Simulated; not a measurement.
# CuPt3, a composed functional: a self-consistent calculation at fixed positions

Program: an electronic-structure code (development build), plane waves with its own PAW datasets. The cell is a known structure type with other elements put in, then strained and with its atoms displaced. It was generated, and needn't be a real material.

## Input

Lengths are in Å, energies in eV and positions fractional. Keys for the starting density, mixing and convergence are left out.

```yaml
crystal:
  lattice:
    - [3.989694, 0.051509, 0.067342]
    - [0.051509, 3.778189, 0.07365]
    - [0.067342, 0.07365, 3.901062]
  atoms:
    - { symbol: Cu, position: [0.009442, 0.009429, 0.012672] }
    - { symbol: Pt, position: [0.01844, 0.493946, 0.529243] }
    - { symbol: Pt, position: [0.497288, 0.998874, 0.458166] }
    - { symbol: Pt, position: [0.512522, 0.516346, 0.021962] }
kpoints:
  mp_grid: { grid: [5, 5, 5], shift: [0.5, 0.5, 0.5] }
magnetization:
  spin_polarized: false
scf:
  occupations: { method: fermi_dirac }
  lower_state_search: "off"
hamiltonian:
  pseudopotentials: { kind: paw }
  xc: { exchange: pbe, correlation: lda }
basis:
  ecutwfc: 420
```

## Result

- Free energy: -44499.4710 eV per cell, -11124.8677 eV per atom (its zero depends on the PAW datasets)
- Energy extrapolated to zero smearing: -44499.3985 eV per cell
- Valence electrons: 73
- k-points at the start of the run: 63
- Spin: not polarised

Electrons near each atom are the smooth valence density's integral over a sphere (radii in Å: Cu 1.40, Pt 1.40). The spheres may overlap, only waves up to 11 Å⁻¹ are summed, and the values aren't ionic charges.

| Atom | Electrons |
|---|---|
| Cu 1 | 18.71 |
| Pt 2 | 17.11 |
| Pt 3 | 17.18 |
| Pt 4 | 17.16 |

Long-wave Fourier components of the smooth valence density, as its integral over the cell times exp(-iG·r), in electrons:

| h k l | d, Å | Re | Im |
|---|---|---|---|
| 1 0 0 | 3.987 | 2.77 | -1.68 |
| 0 0 1 | 3.897 | 3.39 | -4.11 |
| 0 1 0 | 3.775 | 3.03 | -0.02 |
| 1 0 1 | 2.835 | 4.07 | 6.14 |
| 1 1 0 | 2.777 | 3.75 | -2.94 |
| 0 1 1 | 2.764 | 4.40 | -3.69 |
| 1 0 -1 | 2.742 | 3.76 | -3.41 |
| 1 -1 0 | 2.707 | 4.17 | 1.65 |
| 0 1 -1 | 2.662 | 4.20 | 4.50 |
| 1 1 1 | 2.318 | 35.6 | -4.83 |
| 1 -1 -1 | 2.228 | 34.8 | 0.53 |
| 1 -1 1 | 2.219 | 34.2 | -2.31 |
| 1 1 -1 | 2.209 | 34.6 | -1.79 |
| 2 0 0 | 1.994 | 30.1 | -3.60 |

This state isn't known to be the ground state.
